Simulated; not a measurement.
# TlO, r2SCAN: a self-consistent calculation at fixed positions

Program: an electronic-structure code (development build), plane waves with its own PAW datasets. The cell is a known structure type with other elements put in, then strained and with its atoms displaced. It was generated, and needn't be a real material.

## Input

Lengths are in Å, energies in eV and positions fractional. Keys for the starting density, mixing and convergence are left out.

```yaml
crystal:
  lattice:
    - [3.951884, -0.020868, -0.053394]
    - [-0.020868, 4.049026, -0.060604]
    - [-0.053394, -0.060604, 3.851745]
  atoms:
    - { symbol: Tl, position: [0.026097, 0.042992, 0.887554] }
    - { symbol: O, position: [0.464597, 0.522564, 0.493223] }
kpoints:
  mp_grid: { grid: [5, 5, 5], shift: [0.0, 0.5, 0.0] }
magnetization:
  spin_polarized: false
scf:
  occupations: { method: fermi_dirac, width: 0.0369 }
  lower_state_search: "off"
hamiltonian:
  pseudopotentials: { kind: paw }
  xc: r2scan
basis:
  ecutwfc: 500
```

## Result

- Free energy: -12023.0518 eV per cell, -6011.5259 eV per atom (its zero depends on the PAW datasets)
- Energy extrapolated to zero smearing: -12023.0400 eV per cell
- Valence electrons: 19
- k-points at the start of the run: 63
- Spin: not polarised

Electrons near each atom are the smooth valence density's integral over a sphere (radii in Å: Tl 1.40, O 0.95). The spheres may overlap, only waves up to 11 Å⁻¹ are summed, and the values aren't ionic charges.

| Atom | Electrons |
|---|---|
| Tl 1 | 11.02 |
| O 2 | 5.26 |

Long-wave Fourier components of the smooth valence density, as its integral over the cell times exp(-iG·r), in electrons:

| h k l | d, Å | Re | Im |
|---|---|---|---|
| 0 1 0 | 4.047 | 3.34 | -1.61 |
| 1 0 0 | 3.951 | 3.54 | -2.55 |
| 0 0 1 | 3.849 | 1.40 | 5.32 |
| 1 -1 0 | 2.843 | 10.5 | 2.21 |
| 0 1 -1 | 2.833 | 7.81 | -6.16 |
| 1 1 0 | 2.812 | 10.0 | -2.37 |
| 1 0 -1 | 2.796 | 8.26 | -4.14 |
| 0 1 1 | 2.747 | 9.80 | 2.24 |
| 1 0 1 | 2.720 | 9.26 | 4.28 |
| 1 1 -1 | 2.316 | -1.31 | -4.70 |
| 1 -1 1 | 2.289 | 0.29 | 2.25 |
| 1 -1 -1 | 2.285 | 0.87 | -3.84 |
| 1 1 1 | 2.227 | 1.30 | 0.87 |
| 0 2 0 | 2.024 | 6.19 | -2.85 |

This state isn't known to be the ground state.
